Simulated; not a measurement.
# In4Ag2Ru2AlNb, PBE: a self-consistent calculation at fixed positions

Program: an electronic-structure code (development build), plane waves with its own PAW datasets. The cell is a stack of two films. It was generated, and needn't be a real material.

## Input

Lengths are in Å, energies in eV and positions fractional. Keys for the starting density, mixing and convergence are left out.

```yaml
crystal:
  lattice:
    - [5.139243, -0.021776, -0.16847]
    - [-0.703972, -4.973192, -0.02162]
    - [-0.280131, 0.076867, 8.492504]
  atoms:
    - { symbol: In, position: [0.337855, 0.195431, 0.108759] }
    - { symbol: In, position: [0.849598, 0.08942, 0.428489] }
    - { symbol: In, position: [0.422783, 0.473927, 0.555421] }
    - { symbol: In, position: [0.972791, 0.584805, 0.233463] }
    - { symbol: Ag, position: [0.311584, 0.927167, 0.48219] }
    - { symbol: Ag, position: [0.500562, 0.757231, 0.170435] }
    - { symbol: Ru, position: [0.808743, 0.263005, 0.90144] }
    - { symbol: Ru, position: [0.278265, 0.722504, 0.897034] }
    - { symbol: Al, position: [0.260752, 0.238325, 0.739459] }
    - { symbol: Nb, position: [0.777393, 0.72951, 0.746394] }
kpoints:
  mp_grid: { grid: [4, 4, 2], shift: [0.5, 0.0, 0.0] }
magnetization:
  spin_polarized: true
  magnetic_field: -197.15
scf:
  occupations: { method: fermi_dirac }
hamiltonian:
  pseudopotentials: { kind: paw }
  xc: pbe
basis:
  ecutwfc: 420
```

## Result

- Free energy: -54413.0251 eV per cell, -5441.3025 eV per atom (its zero depends on the PAW datasets)
- Energy extrapolated to zero smearing: -54412.9136 eV per cell
- Valence electrons: 138
- k-points at the start of the run: 16
- Spin: collinear
- Total spin moment of the cell: about -0.2 μB

Electrons near each atom are the smooth valence density's integral over a sphere (radii in Å: In 1.40, Ag 1.40, Ru 1.40, Al 1.40, Nb 1.40). The spheres may overlap, only waves up to 11 Å⁻¹ are summed, and the values aren't ionic charges. The spin moments are the program's own, from other spheres that don't overlap.

| Atom | Electrons | Spin moment, μB |
|---|---|---|
| In 1 | 11.47 | 0.00 |
| In 2 | 11.46 | 0.00 |
| In 3 | 11.93 | 0.00 |
| In 4 | 11.43 | 0.00 |
| Ag 5 | 18.25 | 0.00 |
| Ag 6 | 18.28 | 0.00 |
| Ru 7 | 14.80 | -0.06 |
| Ru 8 | 14.93 | -0.05 |
| Al 9 | 2.39 | 0.00 |
| Nb 10 | 11.13 | -0.01 |

Long-wave Fourier components of the smooth valence density, as its integral over the cell times exp(-iG·r), in electrons:

| h k l | d, Å | Re | Im |
|---|---|---|---|
| 0 0 1 | 8.478 | 2.97 | -6.31 |
| 1 0 0 | 5.083 | -16.7 | -10.9 |
| 0 1 0 | 4.976 | 3.80 | 19.7 |
| 1 0 -1 | 4.495 | 7.63 | -0.50 |
| 0 1 -1 | 4.325 | -16.4 | 5.51 |
| 0 1 1 | 4.258 | -8.80 | -5.90 |
| 0 0 2 | 4.239 | 9.47 | 3.40 |
| 1 0 1 | 4.235 | -6.87 | 9.86 |
| 1 -1 0 | 3.826 | -16.5 | 8.48 |
| 1 -1 -1 | 3.537 | -14.3 | 2.16 |
| 1 -1 1 | 3.440 | -8.73 | 8.71 |
| 1 0 -2 | 3.369 | 1.01 | -43.5 |
| 1 1 0 | 3.335 | 10.6 | -18.8 |
| 0 1 -2 | 3.255 | 11.1 | -26.6 |

This state isn't known to be the ground state.
